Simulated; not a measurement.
# ZnPtLiTe, revPBE: a self-consistent calculation at fixed positions

Program: an electronic-structure code (development build), plane waves with its own PAW datasets. The cell is a known structure type with other elements put in, then strained and with its atoms displaced. It was generated, and needn't be a real material.

## Input

Lengths are in Å, energies in eV and positions fractional. Keys for the starting density, mixing and convergence are left out.

```yaml
crystal:
  lattice:
    - [0.010812, 3.212832, 3.215585]
    - [3.179413, 0.039609, 3.186788]
    - [3.235237, 3.239859, -0.016215]
  atoms:
    - { symbol: Zn, position: [0.502015, 0.540348, 0.432823] }
    - { symbol: Pt, position: [0.240354, 0.209309, 0.240606] }
    - { symbol: Li, position: [0.726796, 0.721749, 0.73612] }
    - { symbol: Te, position: [0.946127, 0.008696, 0.000133] }
kpoints:
  mp_grid: { grid: [5, 5, 5], shift: [0.0, 0.5, 0.0] }
magnetization:
  spin_polarized: false
scf:
  occupations: { method: gaussian, width: 0.1302 }
  lower_state_search: "off"
hamiltonian:
  pseudopotentials: { kind: paw }
  xc: revpbe
basis:
  ecutwfc: 420
```

## Result

- Free energy: -23047.8929 eV per cell, -5761.9732 eV per atom (its zero depends on the PAW datasets)
- Energy extrapolated to zero smearing: -23047.8819 eV per cell
- Valence electrons: 49
- k-points at the start of the run: 63
- Spin: not polarised

Electrons near each atom are the smooth valence density's integral over a sphere (radii in Å: Zn 1.40, Pt 1.40, Li 1.40, Te 1.40). The spheres may overlap, only waves up to 11 Å⁻¹ are summed, and the values aren't ionic charges.

| Atom | Electrons |
|---|---|
| Zn 1 | 11.32 |
| Pt 2 | 17.10 |
| Li 3 | 2.89 |
| Te 4 | 14.25 |

Long-wave Fourier components of the smooth valence density, as its integral over the cell times exp(-iG·r), in electrons:

| h k l | d, Å | Re | Im |
|---|---|---|---|
| 0 0 1 | 3.740 | 3.06 | -14.7 |
| 1 1 1 | 3.715 | -2.57 | 11.7 |
| 1 0 0 | 3.698 | 1.49 | -7.02 |
| 0 1 0 | 3.654 | 4.74 | -8.57 |
| 1 1 0 | 3.209 | 5.16 | -3.74 |
| 1 0 1 | 3.206 | 4.04 | 4.96 |
| 0 1 1 | 3.201 | 5.69 | -3.18 |
| 1 1 2 | 2.289 | 21.3 | 9.93 |
| 1 0 -1 | 2.283 | 22.5 | -0.55 |
| 2 1 1 | 2.273 | 21.1 | 9.22 |
| 0 1 -1 | 2.263 | 21.6 | -3.10 |
| 1 2 1 | 2.251 | 21.2 | 6.30 |
| 1 -1 0 | 2.242 | 22.2 | 2.74 |
| 0 1 2 | 1.949 | -1.11 | 0.43 |

This state isn't known to be the ground state.
